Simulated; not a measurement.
# Nb2P2S2, PBE +U: a self-consistent calculation at fixed positions

Program: an electronic-structure code (development build), plane waves with its own PAW datasets. The cell is strained, with displaced atoms. It was generated, and needn't be a real material.

## Input

Lengths are in Å, energies in eV and positions fractional. Keys for the starting density, mixing and convergence are left out.

```yaml
crystal:
  lattice:
    - [0.034823, -0.008191, 4.737647]
    - [3.4898, -0.063565, 0.025338]
    - [1.617664, 6.069983, -2.366452]
  atoms:
    - { symbol: Nb, position: [0.66657, 0.89978, 0.266187] }
    - { symbol: Nb, position: [0.37604, 0.110324, 0.774177] }
    - { symbol: P, position: [0.215489, 0.558395, 0.984358] }
    - { symbol: P, position: [0.702081, 0.486243, 0.978111] }
    - { symbol: S, position: [0.224808, 0.828053, 0.432622] }
    - { symbol: S, position: [0.789723, 0.232901, 0.580194] }
kpoints:
  mp_grid: { grid: [4, 5, 3], shift: [0.0, 0.0, 0.0] }
magnetization:
  spin_polarized: false
scf:
  occupations: { method: tetrahedron }
hamiltonian:
  pseudopotentials: { kind: paw }
  xc: pbe
  hubbard:
    projectors: all-electron-ortho-atomic
    sites: [{ species: Nb, l: d, u_eff: 2.44 }]
basis:
  ecutwfc: 420
```

## Result

- Free energy: -12418.2790 eV per cell, -2069.7132 eV per atom (its zero depends on the PAW datasets)
- Valence electrons: 48
- k-points at the start of the run: 31
- Spin: not polarised

Electrons near each atom are the smooth valence density's integral over a sphere (radii in Å: Nb 1.40, P 1.39, S 1.32). The spheres may overlap, only waves up to 11 Å⁻¹ are summed, and the values aren't ionic charges.

| Atom | Electrons |
|---|---|
| Nb 1 | 11.28 |
| Nb 2 | 11.62 |
| P 3 | 4.79 |
| P 4 | 5.11 |
| S 5 | 5.43 |
| S 6 | 5.43 |

Eigenvalues of the Hubbard occupation matrices (for one spin):

- Nb 1 4d: 0.34 0.35 0.38 0.40 0.55
- Nb 2 4d: 0.33 0.40 0.41 0.46 0.51

Long-wave Fourier components of the smooth valence density, as its integral over the cell times exp(-iG·r), in electrons:

| h k l | d, Å | Re | Im |
|---|---|---|---|
| 0 0 1 | 6.095 | -0.48 | 1.23 |
| 1 0 -1 | 4.420 | -13.1 | 0.10 |
| 1 0 0 | 4.411 | -9.93 | 1.34 |
| 0 1 0 | 3.386 | 9.53 | -0.18 |
| 0 1 1 | 3.322 | 6.14 | -1.59 |
| 1 0 -2 | 3.089 | 4.02 | 0.91 |
| 1 0 1 | 3.079 | 6.60 | -2.64 |
| 0 0 2 | 3.047 | -6.38 | 4.13 |
| 1 1 0 | 2.828 | -6.58 | 0.99 |
| 1 -1 -1 | 2.789 | -8.51 | 0.37 |
| 0 1 -1 | 2.695 | -12.3 | 0.35 |
| 0 1 2 | 2.600 | -12.6 | 2.85 |
| 1 1 -1 | 2.597 | -5.75 | 0.78 |
| 1 -1 0 | 2.563 | -3.65 | -0.68 |

This state isn't known to be the ground state.
